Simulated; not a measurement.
# TiCd, a composed functional: a self-consistent calculation at fixed positions

Program: an electronic-structure code (development build), plane waves with its own PAW datasets. The cell is a crystal's, with a point defect. It was generated, and needn't be a real material.

## Input

Lengths are in Å, energies in eV and positions fractional. Keys for the starting density, mixing and convergence are left out.

```yaml
crystal:
  lattice:
    - [-0.004716, 2.889158, -0.01432]
    - [2.824583, -0.004716, 0.146609]
    - [1.066565, 1.475759, -6.674032]
  atoms:
    - { symbol: Ti, position: [0.355252, 0.303772, 0.346072] }
    - { symbol: Cd, position: [0.00035, 0.978298, 0.992152] }
kpoints:
  mp_grid: { grid: [6, 6, 3], shift: [0.0, 0.0, 0.0] }
magnetization:
  spin_polarized: false
scf:
  occupations: { method: gaussian, width: 0.0102 }
  lower_state_search: "off"
hamiltonian:
  pseudopotentials: { kind: paw }
  xc: { exchange: r2scan, correlation: pbe }
basis:
  ecutwfc: 500
```

## Result

- Free energy: -10770.2476 eV per cell, -5385.1238 eV per atom (its zero depends on the PAW datasets)
- Energy extrapolated to zero smearing: -10770.2474 eV per cell
- Valence electrons: 32
- k-points at the start of the run: 56
- Spin: not polarised

Electrons near each atom are the smooth valence density's integral over a sphere (radii in Å: Ti 1.40, Cd 1.40). The spheres may overlap, only waves up to 11 Å⁻¹ are summed, and the values aren't ionic charges.

| Atom | Electrons |
|---|---|
| Ti 1 | 10.60 |
| Cd 2 | 18.77 |

Long-wave Fourier components of the smooth valence density, as its integral over the cell times exp(-iG·r), in electrons:

| h k l | d, Å | Re | Im |
|---|---|---|---|
| 0 0 1 | 6.713 | 12.2 | -7.87 |
| 0 0 2 | 3.357 | 11.4 | 8.76 |
| 1 0 1 | 2.830 | 10.8 | 7.00 |
| 1 0 0 | 2.819 | 8.67 | -5.26 |
| 0 1 0 | 2.812 | 10.5 | -4.54 |
| 0 1 1 | 2.699 | 8.34 | 7.42 |
| 0 1 -1 | 2.500 | 17.5 | 2.59 |
| 1 0 2 | 2.438 | 17.1 | -0.65 |
| 1 0 -1 | 2.417 | 17.3 | -0.94 |
| 0 1 2 | 2.279 | 16.0 | 2.64 |
| 0 0 3 | 2.238 | 16.0 | 0.13 |
| 0 1 -2 | 2.050 | 5.67 | 3.64 |
| 1 -1 0 | 2.018 | 13.9 | -2.82 |
| 1 1 1 | 2.013 | 14.0 | 1.54 |

This state isn't known to be the ground state.
